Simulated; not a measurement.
# Dy4In2Ge4, PBE +U: a self-consistent calculation at fixed positions

Program: an electronic-structure code (development build), plane waves with its own PAW datasets. The cell is strained, with displaced atoms. It was generated, and needn't be a real material.

## Input

Lengths are in Å, energies in eV and positions fractional. Keys for the starting density, mixing and convergence are left out.

```yaml
crystal:
  lattice:
    - [7.09138, 0.024327, 0.018998]
    - [0.024327, 7.077282, -0.017411]
    - [0.010856, -0.00995, 4.117111]
  atoms:
    - { symbol: Dy, position: [0.165602, 0.705091, 0.42812], spin: 5.0 }
    - { symbol: Dy, position: [0.329131, 0.185443, 0.51005], spin: 5.0 }
    - { symbol: Dy, position: [0.815259, 0.294253, 0.550039], spin: 5.0 }
    - { symbol: Dy, position: [0.682959, 0.821765, 0.519722], spin: 5.0 }
    - { symbol: In, position: [0.012778, 0.00254, 0.049588] }
    - { symbol: In, position: [0.513664, 0.513856, 0.036346] }
    - { symbol: Ge, position: [0.38145, 0.878894, 0.044463] }
    - { symbol: Ge, position: [0.105087, 0.346339, 0.988323] }
    - { symbol: Ge, position: [0.607195, 0.093983, 0.978344] }
    - { symbol: Ge, position: [0.876497, 0.656069, 0.96378] }
kpoints:
  mp_grid: { grid: [3, 3, 5], shift: [0.0, 0.5, 0.5] }
magnetization:
  spin_polarized: true
scf:
  occupations: { method: fermi_dirac }
  lower_state_search: full
hamiltonian:
  pseudopotentials: { kind: paw }
  xc: pbe
  hubbard:
    projectors: all-electron-ortho-atomic
    sites: [{ species: Dy, l: f, u_eff: 6.81 }]
basis:
  ecutwfc: 420
```

## Result

- Free energy: -70798.2324 eV per cell, -7079.8232 eV per atom (its zero depends on the PAW datasets)
- Energy extrapolated to zero smearing: -70798.1582 eV per cell
- Valence electrons: 162
- k-points at the start of the run: 23
- Spin: collinear
- Total spin moment of the cell: about 0.1 μB

Electrons near each atom are the smooth valence density's integral over a sphere (radii in Å: Dy 1.40, In 1.40, Ge 1.40). The spheres may overlap, only waves up to 11 Å⁻¹ are summed, and the values aren't ionic charges. The spin moments are the program's own, from other spheres that don't overlap.

| Atom | Electrons | Spin moment, μB |
|---|---|---|
| Dy 1 | 17.93 | -5.02 |
| Dy 2 | 17.87 | -5.05 |
| Dy 3 | 17.86 | 5.05 |
| Dy 4 | 17.97 | 5.03 |
| In 5 | 11.77 | 0.00 |
| In 6 | 11.57 | 0.00 |
| Ge 7 | 13.48 | 0.01 |
| Ge 8 | 13.19 | 0.00 |
| Ge 9 | 13.41 | 0.00 |
| Ge 10 | 13.26 | 0.00 |

Long-wave Fourier components of the smooth valence density, as its integral over the cell times exp(-iG·r), in electrons:

| h k l | d, Å | Re | Im |
|---|---|---|---|
| 1 0 0 | 7.091 | 0.17 | 2.09 |
| 0 1 0 | 7.077 | 10.6 | 2.30 |
| 1 1 0 | 5.027 | -15.9 | -0.99 |
| 1 -1 0 | 4.992 | -11.8 | -1.45 |
| 0 0 1 | 4.117 | 4.44 | -2.38 |
| 1 0 1 | 3.569 | -13.8 | -1.16 |
| 0 1 -1 | 3.566 | -11.2 | 4.47 |
| 1 0 -1 | 3.552 | 14.7 | -1.45 |
| 0 1 1 | 3.551 | 10.7 | 0.86 |
| 2 0 0 | 3.546 | -10.1 | -3.01 |
| 0 2 0 | 3.538 | -28.0 | -0.12 |
| 1 -1 1 | 3.188 | 4.07 | 3.15 |
| 1 1 1 | 3.186 | 2.38 | -16.1 |
| 1 1 -1 | 3.185 | -1.01 | 5.22 |

This state isn't known to be the ground state. An open f shell has many self-consistent states, and a run often ends in a higher one.
